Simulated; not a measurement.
# C2Al6AsN2, r2SCAN: a self-consistent calculation at fixed positions

Program: an electronic-structure code (development build), plane waves with its own PAW datasets. The cell is a crystal's, with a point defect. It was generated, and needn't be a real material.

## Input

Lengths are in Å, energies in eV and positions fractional. Keys for the starting density, mixing and convergence are left out.

```yaml
crystal:
  lattice:
    - [1.760812, 3.007034, 0.125205]
    - [-1.712643, 2.979223, 0.121628]
    - [-0.001359, -1.409963, 13.462886]
  atoms:
    - { symbol: C, position: [0.009997, 0.994715, 0.002567] }
    - { symbol: Al, position: [0.814409, 0.787616, 0.421833] }
    - { symbol: Al, position: [0.187061, 0.200674, 0.576465] }
    - { symbol: Al, position: [0.692836, 0.697766, 0.07756] }
    - { symbol: Al, position: [0.303519, 0.305967, 0.930555] }
    - { symbol: As, position: [0.121385, 0.161455, 0.405401] }
    - { symbol: C, position: [0.871346, 0.869436, 0.595027] }
    - { symbol: Al, position: [0.075723, 0.089439, 0.253111] }
    - { symbol: Al, position: [0.92067, 0.906839, 0.747104] }
    - { symbol: "N", position: [0.742337, 0.737739, 0.218428] }
    - { symbol: "N", position: [0.2587, 0.266904, 0.780174] }
kpoints:
  mp_grid: { grid: [6, 6, 2], shift: [0.5, 0.0, 0.0] }
magnetization:
  spin_polarized: false
scf:
  occupations: { method: gaussian, width: 0.0146 }
  lower_state_search: "off"
hamiltonian:
  pseudopotentials: { kind: paw }
  xc: r2scan
basis:
  ecutwfc: 500
```

## Result

- Free energy: -9377.9497 eV per cell, -852.5409 eV per atom (its zero depends on the PAW datasets)
- Energy extrapolated to zero smearing: -9377.9494 eV per cell
- Valence electrons: 51
- k-points at the start of the run: 36
- Spin: not polarised

Electrons near each atom are the smooth valence density's integral over a sphere (radii in Å: C 1.06, Al 1.40, As 1.40, N 1.02). The spheres may overlap, only waves up to 11 Å⁻¹ are summed, and the values aren't ionic charges.

| Atom | Electrons |
|---|---|
| C 1 | 3.75 |
| Al 2 | 3.90 |
| Al 3 | 2.84 |
| Al 4 | 2.48 |
| Al 5 | 2.33 |
| As 6 | 15.57 |
| C 7 | 3.98 |
| Al 8 | 2.83 |
| Al 9 | 2.50 |
| N 10 | 4.98 |
| N 11 | 4.93 |

Long-wave Fourier components of the smooth valence density, as its integral over the cell times exp(-iG·r), in electrons:

| h k l | d, Å | Re | Im |
|---|---|---|---|
| 0 0 1 | 13.509 | -9.66 | -6.18 |
| 0 0 2 | 6.755 | 2.26 | 8.93 |
| 0 0 3 | 4.503 | 2.31 | -9.11 |
| 0 0 4 | 3.377 | -1.43 | 5.53 |
| 1 0 0 | 3.024 | 12.3 | -5.38 |
| 1 1 0 | 2.989 | -7.84 | -7.42 |
| 0 1 0 | 2.982 | 9.60 | -6.67 |
| 1 0 -1 | 2.971 | -8.08 | 7.40 |
| 1 1 -1 | 2.958 | 11.7 | 5.01 |
| 0 1 -1 | 2.932 | -5.22 | 7.85 |
| 1 0 1 | 2.932 | -3.57 | 0.89 |
| 0 1 1 | 2.893 | -2.77 | 3.44 |
| 1 1 1 | 2.881 | -5.57 | 7.10 |
| 1 1 -2 | 2.800 | -3.53 | -1.06 |

This state isn't known to be the ground state.
